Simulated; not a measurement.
# Se4Cu2, r2SCAN with spin-orbit coupling: a self-consistent calculation at fixed positions

Program: an electronic-structure code (development build), plane waves with its own PAW datasets. The cell is a known structure type with other elements put in, then strained and with its atoms displaced. It was generated, and needn't be a real material.

## Input

Lengths are in Å, energies in eV and positions fractional. Keys for the starting density, mixing and convergence are left out.

```yaml
crystal:
  lattice:
    - [3.860773, 0.024283, -0.045318]
    - [0.024283, 3.768808, -0.009686]
    - [-0.092594, -0.01979, 7.797128]
  atoms:
    - { symbol: Se, position: [0.009263, 0.966842, 0.00733] }
    - { symbol: Se, position: [0.509865, 0.519478, 0.012386] }
    - { symbol: Se, position: [0.527243, 0.986022, 0.621002] }
    - { symbol: Se, position: [0.991449, 0.493586, 0.387832] }
    - { symbol: Cu, position: [0.47954, 0.026482, 0.254152], spin: 1, spin_axis: [-0.01187, -0.00254, 0.99993] }
    - { symbol: Cu, position: [0.944413, 0.519754, 0.729479], spin: -1, spin_axis: [-0.01187, -0.00254, 0.99993] }
kpoints:
  mp_grid: { grid: [5, 5, 3], shift: [0.5, 0.5, 0.0] }
magnetization:
  noncollinear: true
  spin_orbit: true
scf:
  occupations: { method: gaussian, width: 0.0349 }
hamiltonian:
  pseudopotentials: { kind: paw_fr }
  xc: r2scan
basis:
  ecutwfc: 500
```

## Result

- Free energy: -35155.7775 eV per cell, -5859.2963 eV per atom (its zero depends on the PAW datasets)
- Energy extrapolated to zero smearing: -35155.7759 eV per cell
- Valence electrons: 102
- k-points at the start of the run: 75
- Spin: spinor wavefunctions, with every site's spin moment under 0.01 μB

Electrons near each atom are the smooth valence density's integral over a sphere (radii in Å: Se 1.40, Cu 1.40). The spheres may overlap, only waves up to 11 Å⁻¹ are summed, and the values aren't ionic charges.

| Atom | Electrons |
|---|---|
| Se 1 | 15.00 |
| Se 2 | 15.01 |
| Se 3 | 14.82 |
| Se 4 | 14.76 |
| Cu 5 | 18.23 |
| Cu 6 | 18.22 |

Long-wave Fourier components of the smooth valence density, as its integral over the cell times exp(-iG·r), in electrons:

| h k l | d, Å | Re | Im |
|---|---|---|---|
| 0 0 1 | 7.795 | 4.69 | -1.38 |
| 0 0 2 | 3.898 | -4.17 | -6.48 |
| 1 0 0 | 3.860 | -0.68 | 6.26 |
| 0 1 0 | 3.768 | -0.29 | 3.93 |
| 1 0 -1 | 3.492 | 6.20 | -16.9 |
| 1 0 1 | 3.427 | -10.1 | 11.8 |
| 0 1 -1 | 3.399 | 7.11 | 17.4 |
| 0 1 1 | 3.386 | -3.34 | -10.9 |
| 1 0 -2 | 2.776 | -0.19 | -19.5 |
| 0 1 -2 | 2.716 | -3.79 | 19.1 |
| 1 1 0 | 2.714 | -27.4 | -3.04 |
| 1 0 2 | 2.711 | 4.91 | 13.9 |
| 0 1 2 | 2.703 | 0.69 | -11.3 |
| 1 -1 0 | 2.679 | -25.3 | -9.99 |

This state isn't known to be the ground state.
